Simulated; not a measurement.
# HoS2Rb, PBE with spin-orbit coupling: a self-consistent calculation at fixed positions

Program: an electronic-structure code (development build), plane waves with its own PAW datasets. The cell is a known structure type with other elements put in, at an estimated volume. It was generated, and needn't be a real material.

## Input

Lengths are in Å, energies in eV and positions fractional. Keys for the starting density, mixing and convergence are left out.

```yaml
crystal:
  lattice:
    - [4.001116, 0.0, 0.0]
    - [-2.000558, 3.46507, 0.0]
    - [0.0, -2.310043, 7.553691]
  atoms:
    - { symbol: Ho, position: [0.5, 0.0, 0.5], spin: 4, spin_axis: [0.16668, -0.7265, 0.66664] }
    - { symbol: S, position: [0.2311, 0.4622, 0.6933] }
    - { symbol: S, position: [0.7689, 0.5378, 0.3067] }
    - { symbol: Rb, position: [0.0, 0.0, 0.0] }
kpoints:
  mp_grid: { grid: [5, 5, 3], shift: [0.0, 0.0, 0.0] }
magnetization:
  noncollinear: true
  spin_orbit: true
scf:
  occupations: { method: gaussian, width: 0.0459 }
hamiltonian:
  pseudopotentials: { kind: paw_fr }
  xc: pbe
basis:
  ecutwfc: 420
```

## Result

- Free energy: -16411.4992 eV per cell, -4102.8748 eV per atom (its zero depends on the PAW datasets)
- Energy extrapolated to zero smearing: -16411.4992 eV per cell
- Valence electrons: 42
- k-points at the start of the run: 38
- Spin: spinor wavefunctions
- Total spin moment of the cell: about (3.3, -1.7, 0.8) μB

Electrons near each atom are the smooth valence density's integral over a sphere (radii in Å: Ho 1.40, S 1.32, Rb 1.40). The spheres may overlap, only waves up to 11 Å⁻¹ are summed, and the values aren't ionic charges. The spin moments are the program's own, under a smooth weight round each atom that overlaps its neighbours', so an atom can show some of a neighbour's spin and they needn't add up to the total.

| Atom | Electrons | Spin moment (x, y, z), μB |
|---|---|---|
| Ho 1 | 18.80 | 3.04, -1.56, 0.78 |
| S 2 | 5.41 | 0.04, -0.02, 0.01 |
| S 3 | 5.41 | 0.04, -0.02, 0.01 |
| Rb 4 | 7.49 | 0.00, 0.00, 0.00 |

Long-wave Fourier components of the smooth valence density, as its integral over the cell times exp(-iG·r), in electrons:

| h k l | d, Å | Re | Im |
|---|---|---|---|
| 0 0 1 | 7.554 | -15.2 | 0.00 |
| 0 0 2 | 3.777 | 15.0 | 0.00 |
| 0 1 -1 | 3.425 | -8.89 | 0.00 |
| 1 0 0 | 3.425 | -8.89 | 0.00 |
| 1 -1 0 | 3.425 | -8.89 | 0.00 |
| 0 1 0 | 3.314 | 12.9 | 0.00 |
| 1 0 -1 | 3.314 | 12.9 | 0.00 |
| 1 -1 1 | 3.314 | 12.9 | 0.00 |
| 1 0 1 | 2.956 | 22.1 | 0.00 |
| 1 -1 -1 | 2.956 | 22.1 | 0.00 |
| 0 1 -2 | 2.956 | 22.1 | 0.00 |
| 0 1 1 | 2.753 | -6.39 | 0.00 |
| 1 0 -2 | 2.753 | -6.39 | 0.00 |
| 1 -1 2 | 2.753 | -6.39 | 0.00 |

This state isn't known to be the ground state. An open f shell has many self-consistent states, and a run often ends in a higher one.
